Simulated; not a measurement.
# Sr4Zn4As6, a composed functional: a self-consistent calculation at fixed positions

Program: an electronic-structure code (development build), plane waves with its own PAW datasets. The cell is disordered. It was generated, and needn't be a real material.

## Input

Lengths are in Å, energies in eV and positions fractional. Keys for the starting density, mixing and convergence are left out.

```yaml
crystal:
  lattice:
    - [7.36949, 0.233941, 1.102711]
    - [1.229686, 6.545143, -0.366439]
    - [-0.572432, 0.571879, 7.322735]
  atoms:
    - { symbol: Sr, position: [0.872904, 0.168962, 0.526133] }
    - { symbol: Sr, position: [0.665502, 0.693888, 0.668077] }
    - { symbol: Sr, position: [0.049341, 0.593798, 0.330005] }
    - { symbol: Sr, position: [0.899104, 0.951078, 0.974708] }
    - { symbol: Zn, position: [0.396194, 0.751491, 0.157531] }
    - { symbol: Zn, position: [0.639402, 0.378776, 0.062335] }
    - { symbol: Zn, position: [0.341577, 0.013779, 0.881061] }
    - { symbol: Zn, position: [0.261841, 0.874446, 0.534211] }
    - { symbol: As, position: [0.622915, 0.946769, 0.311532] }
    - { symbol: As, position: [0.499816, 0.309805, 0.753715] }
    - { symbol: As, position: [0.998364, 0.407416, 0.858164] }
    - { symbol: As, position: [0.163796, 0.138954, 0.19678] }
    - { symbol: As, position: [0.357488, 0.238067, 0.451846] }
    - { symbol: As, position: [0.263284, 0.647043, 0.850779] }
kpoints:
  mp_grid: { grid: [3, 3, 3], shift: [0.5, 0.5, 0.5] }
magnetization:
  spin_polarized: false
scf:
  occupations: { method: gaussian, width: 0.0487 }
  lower_state_search: "off"
hamiltonian:
  pseudopotentials: { kind: paw }
  xc: { exchange: { b88: 0.25, rpbe: 0.75 }, correlation: pbesol }
basis:
  ecutwfc: 420
```

## Result

- Free energy: -56781.0063 eV per cell, -4055.7862 eV per atom (its zero depends on the PAW datasets)
- Energy extrapolated to zero smearing: -56781.0036 eV per cell
- Valence electrons: 178
- k-points at the start of the run: 14
- Spin: not polarised

Electrons near each atom are the smooth valence density's integral over a sphere (radii in Å: Sr 1.40, Zn 1.40, As 1.40). The spheres may overlap, only waves up to 11 Å⁻¹ are summed, and the values aren't ionic charges.

| Atom | Electrons |
|---|---|
| Sr 1 | 8.12 |
| Sr 2 | 8.10 |
| Sr 3 | 8.07 |
| Sr 4 | 8.08 |
| Zn 5 | 11.14 |
| Zn 6 | 10.98 |
| Zn 7 | 11.18 |
| Zn 8 | 11.12 |
| As 9 | 14.01 |
| As 10 | 14.08 |
| As 11 | 13.88 |
| As 12 | 14.04 |
| As 13 | 13.94 |
| As 14 | 13.95 |

Long-wave Fourier components of the smooth valence density, as its integral over the cell times exp(-iG·r), in electrons:

| h k l | d, Å | Re | Im |
|---|---|---|---|
| 0 0 1 | 7.348 | 8.88 | 4.75 |
| 1 0 0 | 7.278 | -19.1 | -29.7 |
| 0 1 0 | 6.528 | 11.0 | -11.2 |
| 1 1 0 | 5.446 | -2.35 | -9.56 |
| 1 0 1 | 5.370 | 7.81 | -1.27 |
| 1 0 -1 | 4.992 | 3.36 | 0.83 |
| 0 1 -1 | 4.899 | -16.6 | 25.2 |
| 0 1 1 | 4.861 | -10.0 | -19.6 |
| 1 1 1 | 4.479 | 8.37 | 2.45 |
| 1 -1 0 | 4.429 | -14.0 | -5.34 |
| 1 1 -1 | 4.278 | 22.3 | -21.2 |
| 1 -1 1 | 3.879 | 5.12 | -4.89 |
| 1 -1 -1 | 3.713 | -18.0 | 10.8 |
| 0 0 2 | 3.674 | -8.05 | 19.7 |

This state isn't known to be the ground state.
